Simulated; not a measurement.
# Mn2K2Na4O4, r2SCAN: a self-consistent calculation at fixed positions

Program: an electronic-structure code (development build), plane waves with its own PAW datasets. The cell is a known structure type with other elements put in, at an estimated volume. It was generated, and needn't be a real material.

## Input

Lengths are in Å, energies in eV and positions fractional. Keys for the starting density, mixing and convergence are left out.

```yaml
crystal:
  lattice:
    - [2.15767183, 6.47301649, -5.43083186]
    - [4.31534466, 0.0, 0.0]
    - [-2.15767183, 2.15767283, 5.43083186]
  atoms:
    - { symbol: Mn, position: [0.0, 0.0, 0.0] }
    - { symbol: Mn, position: [0.5, 0.0, 0.5] }
    - { symbol: K, position: [0.2095, 0.581, 0.3715] }
    - { symbol: K, position: [0.7095, 0.581, 0.8715] }
    - { symbol: Na, position: [0.367, 0.766, 0.899] }
    - { symbol: Na, position: [0.867, 0.766, 0.399] }
    - { symbol: Na, position: [0.117, 0.266, 0.649] }
    - { symbol: Na, position: [0.617, 0.266, 0.149] }
    - { symbol: O, position: [0.0835, 0.833, 0.7495] }
    - { symbol: O, position: [0.5835, 0.833, 0.2495] }
    - { symbol: O, position: [0.4205, 0.159, 0.7385] }
    - { symbol: O, position: [0.9205, 0.159, 0.2385] }
kpoints:
  mp_grid: { grid: [3, 5, 3], shift: [0.5, 0.5, 0.0] }
magnetization:
  spin_polarized: true
scf:
  occupations: { method: fermi_dirac }
hamiltonian:
  pseudopotentials: { kind: paw }
  xc: r2scan
basis:
  ecutwfc: 500
```

## Result

- Free energy: -19126.4236 eV per cell, -1593.8686 eV per atom (its zero depends on the PAW datasets)
- Energy extrapolated to zero smearing: -19126.4053 eV per cell
- Valence electrons: 108
- k-points at the start of the run: 23
- Spin: collinear
- Total spin moment of the cell: about 8.0 μB

Electrons near each atom are the smooth valence density's integral over a sphere (radii in Å: Mn 1.40, K 1.40, Na 1.40, O 0.95). The spheres may overlap, only waves up to 11 Å⁻¹ are summed, and the values aren't ionic charges. The spin moments are the program's own, from other spheres that don't overlap.

| Atom | Electrons | Spin moment, μB |
|---|---|---|
| Mn 1 | 15.21 | 3.02 |
| Mn 2 | 15.21 | 3.02 |
| K 3 | 7.91 | -0.01 |
| K 4 | 7.91 | -0.01 |
| Na 5 | 8.45 | 0.00 |
| Na 6 | 8.45 | 0.00 |
| Na 7 | 8.45 | 0.00 |
| Na 8 | 8.45 | 0.00 |
| O 9 | 5.73 | 0.06 |
| O 10 | 5.73 | 0.06 |
| O 11 | 5.73 | 0.07 |
| O 12 | 5.73 | 0.07 |

Long-wave Fourier components of the smooth valence density, as its integral over the cell times exp(-iG·r), in electrons:

| h k l | d, Å | Re | Im |
|---|---|---|---|
| 1 0 -1 | 5.431 | -7.80 | 6.36 |
| 1 0 1 | 4.010 | 24.1 | 6.42 |
| 0 1 0 | 4.010 | 24.0 | 6.42 |
| 1 1 -1 | 4.010 | 24.0 | -6.42 |
| 2 0 0 | 4.010 | 24.1 | -6.42 |
| 1 -1 1 | 3.051 | 22.6 | 0.00 |
| 2 1 0 | 3.051 | 22.6 | 0.00 |
| 0 0 2 | 2.774 | 1.95 | 8.04 |
| 1 -1 -1 | 2.774 | 1.94 | -8.04 |
| 2 1 -2 | 2.774 | 1.94 | -8.04 |
| 3 0 -1 | 2.774 | 1.95 | -8.04 |
| 2 0 -2 | 2.715 | 29.3 | 19.3 |
| 1 1 1 | 2.660 | 40.8 | -13.1 |
| 0 1 -2 | 2.660 | 40.8 | 13.1 |

This state isn't known to be the ground state.
